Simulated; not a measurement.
# K2SiF6, r2SCAN: a self-consistent calculation at fixed positions

Program: an electronic-structure code (development build), plane waves with its own PAW datasets. The cell is strained, with displaced atoms. It was generated, and needn't be a real material.

## Input

Lengths are in Å, energies in eV and positions fractional. Keys for the starting density, mixing and convergence are left out.

```yaml
crystal:
  lattice:
    - [-0.040245, 3.927359, 4.019376]
    - [4.112, -0.093905, 4.073036]
    - [4.070712, 3.939731, -0.052617]
  atoms:
    - { symbol: K, position: [0.25651, 0.253757, 0.223429] }
    - { symbol: K, position: [0.73121, 0.794503, 0.737997] }
    - { symbol: Si, position: [0.008691, 0.994496, 0.992083] }
    - { symbol: F, position: [0.756289, 0.212128, 0.221779] }
    - { symbol: F, position: [0.219491, 0.797192, 0.191487] }
    - { symbol: F, position: [0.193029, 0.799873, 0.78434] }
    - { symbol: F, position: [0.789454, 0.224109, 0.797114] }
    - { symbol: F, position: [0.224548, 0.217301, 0.775801] }
    - { symbol: F, position: [0.803634, 0.730187, 0.214793] }
kpoints:
  mp_grid: { grid: [4, 4, 4], shift: [0.0, 0.5, 0.5] }
magnetization:
  spin_polarized: false
scf:
  occupations: { method: fermi_dirac, width: 0.0711 }
  lower_state_search: "off"
hamiltonian:
  pseudopotentials: { kind: paw }
  xc: r2scan
basis:
  ecutwfc: 500
```

## Result

- Free energy: -8595.0262 eV per cell, -955.0029 eV per atom (its zero depends on the PAW datasets)
- Energy extrapolated to zero smearing: -8595.0262 eV per cell
- Valence electrons: 64
- k-points at the start of the run: 32
- Spin: not polarised

Electrons near each atom are the smooth valence density's integral over a sphere (radii in Å: K 1.40, Si 1.40, F 0.96). The spheres may overlap, only waves up to 11 Å⁻¹ are summed, and the values aren't ionic charges.

| Atom | Electrons |
|---|---|
| K 1 | 7.83 |
| K 2 | 7.83 |
| Si 3 | 7.11 |
| F 4 | 6.76 |
| F 5 | 6.85 |
| F 6 | 6.84 |
| F 7 | 6.84 |
| F 8 | 6.79 |
| F 9 | 6.74 |

Long-wave Fourier components of the smooth valence density, as the integral over the cell of the density times exp(-iG·r), in electrons:

| h k l | d, Å | Re | Im |
|---|---|---|---|
| 0 1 0 | 4.754 | 10.6 | -0.46 |
| 0 0 1 | 4.690 | 11.7 | 0.30 |
| 1 0 0 | 4.670 | 9.30 | -0.03 |
| 1 1 1 | 4.608 | 9.34 | 0.30 |
| 0 1 1 | 4.111 | 2.60 | 3.17 |
| 1 1 0 | 4.071 | 1.85 | 0.80 |
| 1 0 1 | 3.979 | 3.40 | -1.07 |
| 1 0 -1 | 2.893 | 1.55 | -2.21 |
| 1 2 1 | 2.893 | 1.29 | -6.14 |
| 1 -1 0 | 2.888 | 1.19 | -3.19 |
| 0 1 -1 | 2.884 | 1.34 | -3.33 |
| 1 1 2 | 2.831 | 2.66 | 2.14 |
| 2 1 1 | 2.809 | 1.31 | 3.78 |
| 0 2 1 | 2.489 | -8.46 | 0.64 |

This state isn't known to be the ground state.
